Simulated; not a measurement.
# S4InCr, HSE06: a self-consistent calculation at fixed positions

Program: an electronic-structure code (development build), plane waves with its own PAW datasets. The cell is a known structure type with other elements put in, at an estimated volume. It was generated, and needn't be a real material.

## Input

Lengths are in Å, energies in eV and positions fractional. Keys for the starting density, mixing and convergence are left out.

```yaml
crystal:
  lattice:
    - [0.0, 5.59864913, 0.0]
    - [5.59864913, 0.0, 0.0]
    - [2.79932457, 2.79932457, -4.50938616]
  atoms:
    - { symbol: S, position: [0.3691, 0.4359, 0.7396] }
    - { symbol: S, position: [0.5641, 0.1087, 0.2604] }
    - { symbol: S, position: [0.8913, 0.8245, 0.7396] }
    - { symbol: S, position: [0.1755, 0.6309, 0.2604] }
    - { symbol: In, position: [0.0, 0.0, 0.0] }
    - { symbol: Cr, position: [0.25, 0.75, 0.5], spin: 3.0 }
kpoints:
  mp_grid: { grid: [4, 4, 4], shift: [0, 0, 0] }
magnetization:
  spin_polarized: true
scf:
  occupations: { method: fermi_dirac }
hamiltonian:
  pseudopotentials: { kind: paw }
  xc: hse06
basis:
  ecutwfc: 420
```

## Result

- Free energy: -12589.8198 eV per cell, -2098.3033 eV per atom (its zero depends on the PAW datasets)
- Energy extrapolated to zero smearing: -12589.8195 eV per cell
- Valence electrons: 51
- k-points at the start of the run: 14
- Spin: collinear
- Total spin moment of the cell: about 1.0 μB

Electrons near each atom are the smooth valence density's integral over a sphere (radii in Å: S 1.32, In 1.40, Cr 1.40). The spheres may overlap, only waves up to 11 Å⁻¹ are summed, and the values aren't ionic charges. The spin moments are the program's own, from other spheres that don't overlap.

| Atom | Electrons | Spin moment, μB |
|---|---|---|
| S 1 | 5.46 | -0.04 |
| S 2 | 5.46 | -0.04 |
| S 3 | 5.46 | -0.04 |
| S 4 | 5.46 | -0.04 |
| In 5 | 11.51 | 0.03 |
| Cr 6 | 14.66 | 1.01 |

Long-wave Fourier components of the smooth valence density, as its integral over the cell times exp(-iG·r), in electrons:

| h k l | d, Å | Re | Im |
|---|---|---|---|
| 0 1 0 | 4.757 | 8.36 | 14.2 |
| 0 1 1 | 4.757 | 8.36 | -14.2 |
| 1 0 0 | 4.757 | 8.36 | -14.2 |
| 1 0 1 | 4.757 | 8.36 | 14.2 |
| 0 0 1 | 4.509 | -2.75 | 0.00 |
| 1 -1 0 | 3.959 | -2.08 | 0.00 |
| 1 1 1 | 3.959 | -2.08 | 0.00 |
| 1 1 2 | 2.975 | 16.7 | -9.67 |
| 1 -1 1 | 2.975 | 16.7 | 9.67 |
| 1 -1 -1 | 2.975 | 16.7 | -9.67 |
| 1 1 0 | 2.975 | 16.7 | 9.67 |
| 0 2 1 | 2.799 | 7.92 | 0.00 |
| 2 0 1 | 2.799 | 7.92 | 0.00 |
| 0 1 2 | 2.649 | 7.56 | 7.37 |

This state isn't known to be the ground state. A hybrid can settle in a wrong state on a partly filled d or f shell, so these values are doubtful.
